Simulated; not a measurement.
# BiRbNaF6, r2SCAN: a self-consistent calculation at fixed positions

Program: an electronic-structure code (development build), plane waves with its own PAW datasets. The cell is a crystal's, with a point defect. It was generated, and needn't be a real material.

## Input

Lengths are in Å, energies in eV and positions fractional. Keys for the starting density, mixing and convergence are left out.

```yaml
crystal:
  lattice:
    - [0.039307, 4.508165, 4.516347]
    - [4.500531, 0.002615, 4.553039]
    - [4.430488, 4.474815, 0.072657]
  atoms:
    - { symbol: Bi, position: [0.012866, 0.978234, 0.016662] }
    - { symbol: Rb, position: [0.244692, 0.248782, 0.258787] }
    - { symbol: Na, position: [0.519099, 0.465115, 0.513208] }
    - { symbol: F, position: [0.751006, 0.219696, 0.263002] }
    - { symbol: F, position: [0.273064, 0.736443, 0.256483] }
    - { symbol: F, position: [0.23294, 0.789461, 0.75285] }
    - { symbol: F, position: [0.762047, 0.27582, 0.720882] }
    - { symbol: F, position: [0.21293, 0.262197, 0.731887] }
    - { symbol: F, position: [0.753595, 0.790447, 0.216648] }
kpoints:
  mp_grid: { grid: [4, 4, 4], shift: [0.0, 0.0, 0.0] }
magnetization:
  spin_polarized: false
scf:
  occupations: { method: gaussian, width: 0.0187 }
  lower_state_search: "off"
hamiltonian:
  pseudopotentials: { kind: paw }
  xc: r2scan
basis:
  ecutwfc: 500
```

## Result

- Free energy: -22041.1340 eV per cell, -2449.0149 eV per atom (its zero depends on the PAW datasets)
- Energy extrapolated to zero smearing: -22041.1327 eV per cell
- Valence electrons: 75
- k-points at the start of the run: 36
- Spin: not polarised

Electrons near each atom are the smooth valence density's integral over a sphere (radii in Å: Bi 1.40, Rb 1.40, Na 1.40, F 0.96). The spheres may overlap, only waves up to 11 Å⁻¹ are summed, and the values aren't ionic charges.

| Atom | Electrons |
|---|---|
| Bi 1 | 12.75 |
| Rb 2 | 7.45 |
| Na 3 | 8.47 |
| F 4 | 6.69 |
| F 5 | 6.67 |
| F 6 | 6.73 |
| F 7 | 6.68 |
| F 8 | 6.68 |
| F 9 | 6.72 |

Long-wave Fourier components of the smooth valence density, as its integral over the cell times exp(-iG·r), in electrons:

| h k l | d, Å | Re | Im |
|---|---|---|---|
| 1 1 1 | 5.214 | 7.22 | 6.04 |
| 0 1 0 | 5.211 | 6.01 | -7.05 |
| 1 0 0 | 5.154 | 5.67 | -6.16 |
| 0 0 1 | 5.103 | 1.74 | -6.90 |
| 1 1 0 | 4.497 | 24.7 | 0.19 |
| 1 0 1 | 4.490 | 23.9 | 0.55 |
| 0 1 1 | 4.445 | 24.9 | 2.99 |
| 1 2 1 | 3.201 | 9.00 | 2.27 |
| 2 1 1 | 3.191 | 8.91 | -1.57 |
| 1 -1 0 | 3.170 | 7.69 | -0.98 |
| 0 1 -1 | 3.165 | 8.21 | 9.36 |
| 1 1 2 | 3.148 | 7.59 | 1.84 |
| 1 0 -1 | 3.123 | 8.02 | -2.22 |
| 2 2 1 | 2.731 | 0.53 | -4.73 |

This state isn't known to be the ground state.
